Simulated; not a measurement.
# Pt3Mg3Nd3, PBE: a self-consistent calculation at fixed positions

Program: an electronic-structure code (development build), plane waves with its own PAW datasets. The cell matches entry 7222780 of the Crystallography Open Database, at 1.005 times its volume per atom.

## Input

Lengths are in Å, energies in eV and positions fractional. Keys for the starting density, mixing and convergence are left out.

```yaml
crystal:
  lattice:
    - [7.501471, 0.0, 0.0]
    - [-3.750736, 6.496466, 0.0]
    - [0.0, 0.0, 4.122603]
  atoms:
    - { symbol: Pt, position: [0.3333, 0.6667, 0.5] }
    - { symbol: Pt, position: [0.6667, 0.3333, 0.5] }
    - { symbol: Mg, position: [0.2414, 0.0, 0.5] }
    - { symbol: Mg, position: [0.7586, 0.7586, 0.5] }
    - { symbol: Mg, position: [0.0, 0.2414, 0.5] }
    - { symbol: Pt, position: [0.0, 0.0, 0.0] }
    - { symbol: Nd, position: [0.58663, 0.0, 0.0] }
    - { symbol: Nd, position: [0.41337, 0.41337, 0.0] }
    - { symbol: Nd, position: [0.0, 0.58663, 0.0] }
kpoints:
  mp_grid: { grid: [3, 3, 5], shift: [0.0, 0.0, 0.5] }
magnetization:
  spin_polarized: false
scf:
  occupations: { method: fermi_dirac }
  lower_state_search: "off"
hamiltonian:
  pseudopotentials: { kind: paw }
  xc: pbe
basis:
  ecutwfc: 420
```

## Result

- Free energy: -65336.7541 eV per cell, -7259.6393 eV per atom (its zero depends on the PAW datasets)
- Energy extrapolated to zero smearing: -65335.8434 eV per cell
- Valence electrons: 126
- k-points at the start of the run: 12
- Spin: not polarised

Electrons near each atom are the smooth valence density's integral over a sphere (radii in Å: Pt 1.40, Mg 1.40, Nd 1.40). The spheres may overlap, only waves up to 11 Å⁻¹ are summed, and the values aren't ionic charges.

| Atom | Electrons |
|---|---|
| Pt 1 | 16.98 |
| Pt 2 | 16.98 |
| Mg 3 | 9.09 |
| Mg 4 | 9.09 |
| Mg 5 | 9.09 |
| Pt 6 | 17.04 |
| Nd 7 | 11.54 |
| Nd 8 | 11.54 |
| Nd 9 | 11.54 |

Long-wave Fourier components of the smooth valence density, as its integral over the cell times exp(-iG·r), in electrons:

| h k l | d, Å | Re | Im |
|---|---|---|---|
| 1 0 0 | 6.497 | 1.85 | 0.00 |
| 0 1 0 | 6.497 | 1.85 | 0.00 |
| 1 -1 0 | 6.497 | 1.83 | 0.00 |
| 0 0 1 | 4.123 | -10.9 | 0.00 |
| 1 1 0 | 3.751 | 21.6 | 1.23 |
| 2 -1 0 | 3.751 | 21.6 | -1.23 |
| 1 -2 0 | 3.751 | 21.6 | 1.23 |
| 0 1 1 | 3.481 | 10.8 | 0.00 |
| 0 1 -1 | 3.481 | 10.8 | 0.00 |
| 1 0 1 | 3.481 | 10.8 | 0.00 |
| 1 0 -1 | 3.481 | 10.8 | 0.00 |
| 1 -1 1 | 3.481 | 10.8 | 0.00 |
| 1 -1 -1 | 3.481 | 10.8 | 0.00 |
| 2 0 0 | 3.248 | 6.60 | 0.00 |

This state isn't known to be the ground state.
